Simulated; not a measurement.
# Er2Sr2Cu2Bi6, a composed functional: a self-consistent calculation at fixed positions

Program: an electronic-structure code (development build), plane waves with its own PAW datasets. The cell is a known structure type with other elements put in, then strained and with its atoms displaced. It was generated, and needn't be a real material.

## Input

Lengths are in Å, energies in eV and positions fractional. Keys for the starting density, mixing and convergence are left out.

```yaml
crystal:
  lattice:
    - [4.178659, 0.075927, -0.011281]
    - [1.964001, -6.791215, 0.057599]
    - [0.029008, 0.098517, -10.752949]
  atoms:
    - { symbol: Er, position: [0.009372, 0.981588, 0.993904] }
    - { symbol: Er, position: [0.993817, 0.989575, 0.516632] }
    - { symbol: Sr, position: [0.737409, 0.505939, 0.727875] }
    - { symbol: Sr, position: [0.204541, 0.473085, 0.219877] }
    - { symbol: Cu, position: [0.527557, 0.068074, 0.753101] }
    - { symbol: Cu, position: [0.493676, 0.944043, 0.227874] }
    - { symbol: Bi, position: [0.390685, 0.26829, 0.930547] }
    - { symbol: Bi, position: [0.654591, 0.73369, 0.423028] }
    - { symbol: Bi, position: [0.640966, 0.719188, 0.07147] }
    - { symbol: Bi, position: [0.369016, 0.269684, 0.57] }
    - { symbol: Bi, position: [0.149701, 0.83135, 0.763073] }
    - { symbol: Bi, position: [0.924249, 0.158554, 0.271321] }
kpoints:
  mp_grid: { grid: [5, 3, 2], shift: [0.5, 0.0, 0.5] }
magnetization:
  spin_polarized: false
scf:
  occupations: { method: fermi_dirac }
  lower_state_search: "off"
hamiltonian:
  pseudopotentials: { kind: paw }
  xc:
    exchange: { pbe: { weight: 1.0, kappa: 0.553, mu: 0.1763 } }
    correlation: { pbe: { weight: 1.0, beta: 0.0306 } }
basis:
  ecutwfc: 420
```

## Result

- Free energy: -118456.4422 eV per cell, -9871.3702 eV per atom (its zero depends on the PAW datasets)
- Energy extrapolated to zero smearing: -118455.9145 eV per cell
- Valence electrons: 192
- k-points at the start of the run: 15
- Spin: not polarised

Electrons near each atom are the smooth valence density's integral over a sphere (radii in Å: Er 1.40, Sr 1.40, Cu 1.40, Bi 1.40). The spheres may overlap, only waves up to 11 Å⁻¹ are summed, and the values aren't ionic charges.

| Atom | Electrons |
|---|---|
| Er 1 | 20.31 |
| Er 2 | 20.33 |
| Sr 3 | 8.16 |
| Sr 4 | 8.20 |
| Cu 5 | 18.96 |
| Cu 6 | 18.98 |
| Bi 7 | 13.10 |
| Bi 8 | 13.05 |
| Bi 9 | 13.22 |
| Bi 10 | 13.14 |
| Bi 11 | 13.22 |
| Bi 12 | 13.15 |

Long-wave Fourier components of the smooth valence density, as its integral over the cell times exp(-iG·r), in electrons:

| h k l | d, Å | Re | Im |
|---|---|---|---|
| 0 0 1 | 10.752 | 3.00 | 2.63 |
| 0 1 0 | 6.825 | 62.9 | 1.55 |
| 0 1 -1 | 5.810 | -11.0 | 1.71 |
| 0 1 1 | 5.715 | 12.7 | 5.65 |
| 0 0 2 | 5.376 | -4.45 | -5.83 |
| 0 1 -2 | 4.261 | 0.52 | 2.33 |
| 0 1 2 | 4.186 | 4.04 | 5.04 |
| 1 0 0 | 4.035 | -8.90 | 0.81 |
| 1 1 0 | 3.954 | -4.23 | 3.19 |
| 1 0 1 | 3.791 | 6.21 | -7.56 |
| 1 0 -1 | 3.765 | -14.8 | -0.91 |
| 1 1 -1 | 3.712 | 21.9 | -8.49 |
| 1 1 1 | 3.710 | -24.2 | 9.60 |
| 0 0 3 | 3.584 | -4.90 | 4.35 |

This state isn't known to be the ground state.
